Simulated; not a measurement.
# La2O2I2, PBE: a self-consistent calculation at fixed positions

Program: an electronic-structure code (development build), plane waves with its own PAW datasets. The cell is strained, with displaced atoms. It was generated, and needn't be a real material.

## Input

Lengths are in Å, energies in eV and positions fractional. Keys for the starting density, mixing and convergence are left out.

```yaml
crystal:
  lattice:
    - [4.312981, 0.001413, 0.015676]
    - [0.001413, 4.278547, 0.003916]
    - [0.034521, 0.008624, 9.379695]
  atoms:
    - { symbol: La, position: [0.0168, 0.528974, 0.177136] }
    - { symbol: La, position: [0.617358, 0.017798, 0.841388] }
    - { symbol: O, position: [0.991048, 0.963738, 0.987052] }
    - { symbol: O, position: [0.482822, 0.420208, 0.005421] }
    - { symbol: I, position: [0.978562, 0.453837, 0.62949] }
    - { symbol: I, position: [0.547235, 0.979728, 0.31749] }
kpoints:
  mp_grid: { grid: [4, 4, 2], shift: [0.0, 0.0, 0.0] }
magnetization:
  spin_polarized: false
scf:
  occupations: { method: fermi_dirac }
  lower_state_search: "off"
hamiltonian:
  pseudopotentials: { kind: paw }
  xc: pbe
basis:
  ecutwfc: 420
```

## Result

- Free energy: -28669.7916 eV per cell, -4778.2986 eV per atom (its zero depends on the PAW datasets)
- Energy extrapolated to zero smearing: -28669.7915 eV per cell
- Valence electrons: 68
- k-points at the start of the run: 20
- Spin: not polarised

Electrons near each atom are the smooth valence density's integral over a sphere (radii in Å: La 1.40, O 0.95, I 1.40). The spheres may overlap, only waves up to 11 Å⁻¹ are summed, and the values aren't ionic charges.

| Atom | Electrons |
|---|---|
| La 1 | 8.07 |
| La 2 | 8.27 |
| O 3 | 5.60 |
| O 4 | 5.53 |
| I 5 | 15.14 |
| I 6 | 15.18 |

Long-wave Fourier components of the smooth valence density, as the integral over the cell of the density times exp(-iG·r), in electrons:

| h k l | d, Å | Re | Im |
|---|---|---|---|
| 0 0 1 | 9.380 | 3.81 | -3.14 |
| 0 0 2 | 4.690 | -5.50 | -2.09 |
| 1 0 0 | 4.313 | 2.03 | 8.93 |
| 0 1 0 | 4.279 | 1.03 | -3.00 |
| 1 0 1 | 3.929 | -5.14 | 10.5 |
| 1 0 -1 | 3.908 | -1.60 | -12.6 |
| 0 1 1 | 3.895 | 9.48 | -8.74 |
| 0 1 -1 | 3.890 | -1.12 | 9.83 |
| 1 0 2 | 3.186 | 0.71 | -26.9 |
| 0 1 2 | 3.164 | -8.47 | 24.2 |
| 1 0 -2 | 3.163 | 8.77 | 20.0 |
| 0 1 -2 | 3.158 | -1.83 | -28.6 |
| 0 0 3 | 3.127 | 18.7 | 12.0 |
| 1 1 0 | 3.038 | -17.9 | 5.73 |

This state isn't known to be the ground state.
